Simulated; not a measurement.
# Mg2As2Te, a composed functional: a self-consistent calculation at fixed positions

Program: an electronic-structure code (development build), plane waves with its own PAW datasets. The cell is a known structure type with other elements put in, at an estimated volume. It was generated, and needn't be a real material.

## Input

Lengths are in Å, energies in eV and positions fractional. Keys for the starting density, mixing and convergence are left out.

```yaml
crystal:
  lattice:
    - [2.271574, 3.934481, 0.0]
    - [-2.271574, 3.934481, 0.0]
    - [0.0, 0.0, 7.714781]
  atoms:
    - { symbol: Mg, position: [0.3333, 0.3334, 0.6247] }
    - { symbol: Mg, position: [0.6667, 0.6666, 0.3753] }
    - { symbol: As, position: [0.3333, 0.3334, 0.268] }
    - { symbol: As, position: [0.6667, 0.6666, 0.732] }
    - { symbol: Te, position: [0.0, 0.0, 0.0] }
kpoints:
  mp_grid: { grid: [5, 5, 3], shift: [0.0, 0.0, 0.5] }
magnetization:
  spin_polarized: false
scf:
  occupations: { method: fermi_dirac }
  lower_state_search: "off"
hamiltonian:
  pseudopotentials: { kind: paw }
  xc: { exchange: r2scan, correlation: pbesol }
basis:
  ecutwfc: 500
```

## Result

- Free energy: -20601.8517 eV per cell, -4120.3703 eV per atom (its zero depends on the PAW datasets)
- Energy extrapolated to zero smearing: -20601.7944 eV per cell
- Valence electrons: 66
- k-points at the start of the run: 24
- Spin: not polarised

Electrons near each atom are the smooth valence density's integral over a sphere (radii in Å: Mg 1.40, As 1.40, Te 1.40). The spheres may overlap, only waves up to 11 Å⁻¹ are summed, and the values aren't ionic charges.

| Atom | Electrons |
|---|---|
| Mg 1 | 8.83 |
| Mg 2 | 8.83 |
| As 3 | 13.96 |
| As 4 | 13.96 |
| Te 5 | 13.82 |

Long-wave Fourier components of the smooth valence density, as its integral over the cell times exp(-iG·r), in electrons:

| h k l | d, Å | Re | Im |
|---|---|---|---|
| 0 0 1 | 7.715 | -1.72 | 0.00 |
| 0 1 0 | 3.934 | -8.22 | 0.00 |
| 1 0 0 | 3.934 | -8.20 | 0.00 |
| 1 1 0 | 3.934 | -8.20 | 0.00 |
| 0 0 2 | 3.857 | -11.3 | 0.00 |
| 0 1 1 | 3.505 | 7.25 | 0.00 |
| 0 1 -1 | 3.505 | 27.1 | 0.00 |
| 1 0 1 | 3.505 | 7.23 | 0.00 |
| 1 0 -1 | 3.505 | 27.1 | 0.00 |
| 1 1 1 | 3.505 | 27.1 | 0.00 |
| 1 1 -1 | 3.505 | 7.23 | 0.00 |
| 0 1 2 | 2.754 | 9.77 | 0.00 |
| 0 1 -2 | 2.754 | 25.7 | 0.00 |
| 1 0 2 | 2.754 | 9.76 | 0.00 |

This state isn't known to be the ground state.
